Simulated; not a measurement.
# Sr2HfN2, PBE: a self-consistent calculation at fixed positions

Program: an electronic-structure code (development build), plane waves with its own PAW datasets. The cell is a known structure type with other elements put in, then strained and with its atoms displaced. It was generated, and needn't be a real material.

## Input

Lengths are in Å, energies in eV and positions fractional. Keys for the starting density, mixing and convergence are left out.

```yaml
crystal:
  lattice:
    - [0.091613, 3.908949, -0.031801]
    - [3.875765, 0.091613, -0.04473]
    - [2.058696, 2.053609, -6.561316]
  atoms:
    - { symbol: Sr, position: [0.369339, 0.332742, 0.326536] }
    - { symbol: Sr, position: [0.647605, 0.67506, 0.68025] }
    - { symbol: Hf, position: [0.011505, 0.008261, 0.005702] }
    - { symbol: "N", position: [0.143037, 0.162006, 0.708577] }
    - { symbol: "N", position: [0.860801, 0.854523, 0.298445] }
kpoints:
  mp_grid: { grid: [5, 5, 3], shift: [0.5, 0.0, 0.0] }
magnetization:
  spin_polarized: false
scf:
  occupations: { method: fermi_dirac }
  lower_state_search: "off"
hamiltonian:
  pseudopotentials: { kind: paw }
  xc: pbe
basis:
  ecutwfc: 420
```

## Result

- Free energy: -23580.3805 eV per cell, -4716.0761 eV per atom (its zero depends on the PAW datasets)
- Energy extrapolated to zero smearing: -23580.3524 eV per cell
- Valence electrons: 56
- k-points at the start of the run: 38
- Spin: not polarised

Electrons near each atom are the smooth valence density's integral over a sphere (radii in Å: Sr 1.40, Hf 1.40, N 1.02). The spheres may overlap, only waves up to 11 Å⁻¹ are summed, and the values aren't ionic charges.

| Atom | Electrons |
|---|---|
| Sr 1 | 8.17 |
| Sr 2 | 8.17 |
| Hf 3 | 24.51 |
| N 4 | 4.88 |
| N 5 | 4.92 |

Long-wave Fourier components of the smooth valence density, as its integral over the cell times exp(-iG·r), in electrons:

| h k l | d, Å | Re | Im |
|---|---|---|---|
| 0 0 1 | 6.521 | 13.5 | -0.62 |
| 1 0 1 | 3.757 | 19.5 | -1.93 |
| 0 1 1 | 3.735 | 18.0 | -1.80 |
| 1 0 0 | 3.725 | 17.3 | -1.08 |
| 0 1 0 | 3.689 | 18.6 | -1.12 |
| 0 0 2 | 3.261 | 5.43 | -0.76 |
| 1 0 2 | 2.928 | 19.4 | -2.95 |
| 0 1 2 | 2.924 | 19.5 | -2.09 |
| 1 0 -1 | 2.883 | 19.2 | -0.96 |
| 0 1 -1 | 2.860 | 19.2 | -0.10 |
| 1 1 1 | 2.816 | 31.8 | -4.08 |
| 1 -1 0 | 2.687 | 30.4 | -0.29 |
| 1 1 2 | 2.612 | 9.71 | -2.40 |
| 1 1 0 | 2.560 | 10.9 | -1.58 |

This state isn't known to be the ground state.
